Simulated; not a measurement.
# RbHg2Ti, a composed functional: a self-consistent calculation at fixed positions

Program: an electronic-structure code (development build), plane waves with its own PAW datasets. The cell is a known structure type with other elements put in, at an estimated volume. It was generated, and needn't be a real material.

## Input

Lengths are in Å, energies in eV and positions fractional. Keys for the starting density, mixing and convergence are left out.

```yaml
crystal:
  lattice:
    - [4.487128, 0.0, 0.0]
    - [0.0, 4.487128, 0.0]
    - [0.0, 0.0, 4.389816]
  atoms:
    - { symbol: Rb, position: [0.0, 0.0, 0.0] }
    - { symbol: Hg, position: [0.0, 0.5, 0.5] }
    - { symbol: Hg, position: [0.5, 0.0, 0.5] }
    - { symbol: Ti, position: [0.5, 0.5, 0.0] }
kpoints:
  mp_grid: { grid: [3, 3, 3], shift: [0, 0, 0] }
magnetization:
  spin_polarized: false
scf:
  occupations: { method: fermi_dirac }
hamiltonian:
  pseudopotentials: { kind: paw }
  xc: { preset: r2scan0, exx: 0.382 }
basis:
  ecutwfc: 500
```

## Result

The hybrid ran on the mesh above. Its free energy and density were then corrected to a 4×4×4 mesh, by adding the change that an r2SCAN run showed between the two meshes.

- Free energy: -33424.0482 eV per cell, -8356.0120 eV per atom (its zero depends on the PAW datasets)
- Valence electrons: 61
- k-points at the start of the run: 6
- Spin: not polarised

Electrons near each atom are the smooth valence density's integral over a sphere (radii in Å: Rb 1.40, Hg 1.40, Ti 1.40). The spheres may overlap, only waves up to 11 Å⁻¹ are summed, and the values aren't ionic charges.

| Atom | Electrons |
|---|---|
| Rb 1 | 7.67 |
| Hg 2 | 18.69 |
| Hg 3 | 18.69 |
| Ti 4 | 10.45 |

Long-wave Fourier components of the smooth valence density, as its integral over the cell times exp(-iG·r), in electrons:

| h k l | d, Å | Re | Im |
|---|---|---|---|
| 0 1 0 | 4.487 | -3.21 | 0.00 |
| 1 0 0 | 4.487 | -3.21 | 0.00 |
| 0 0 1 | 4.390 | -16.6 | 0.00 |
| 1 1 0 | 3.173 | -14.4 | 0.00 |
| 1 -1 0 | 3.173 | -14.4 | 0.00 |
| 0 1 1 | 3.138 | -2.93 | 0.00 |
| 0 1 -1 | 3.138 | -2.93 | 0.00 |
| 1 0 1 | 3.138 | -2.93 | 0.00 |
| 1 0 -1 | 3.138 | -2.93 | 0.00 |
| 1 1 1 | 2.571 | 31.1 | 0.00 |
| 1 1 -1 | 2.571 | 31.1 | 0.00 |
| 1 -1 1 | 2.571 | 31.1 | 0.00 |
| 1 -1 -1 | 2.571 | 31.1 | 0.00 |
| 0 2 0 | 2.244 | 26.5 | 0.00 |

This state isn't known to be the ground state.
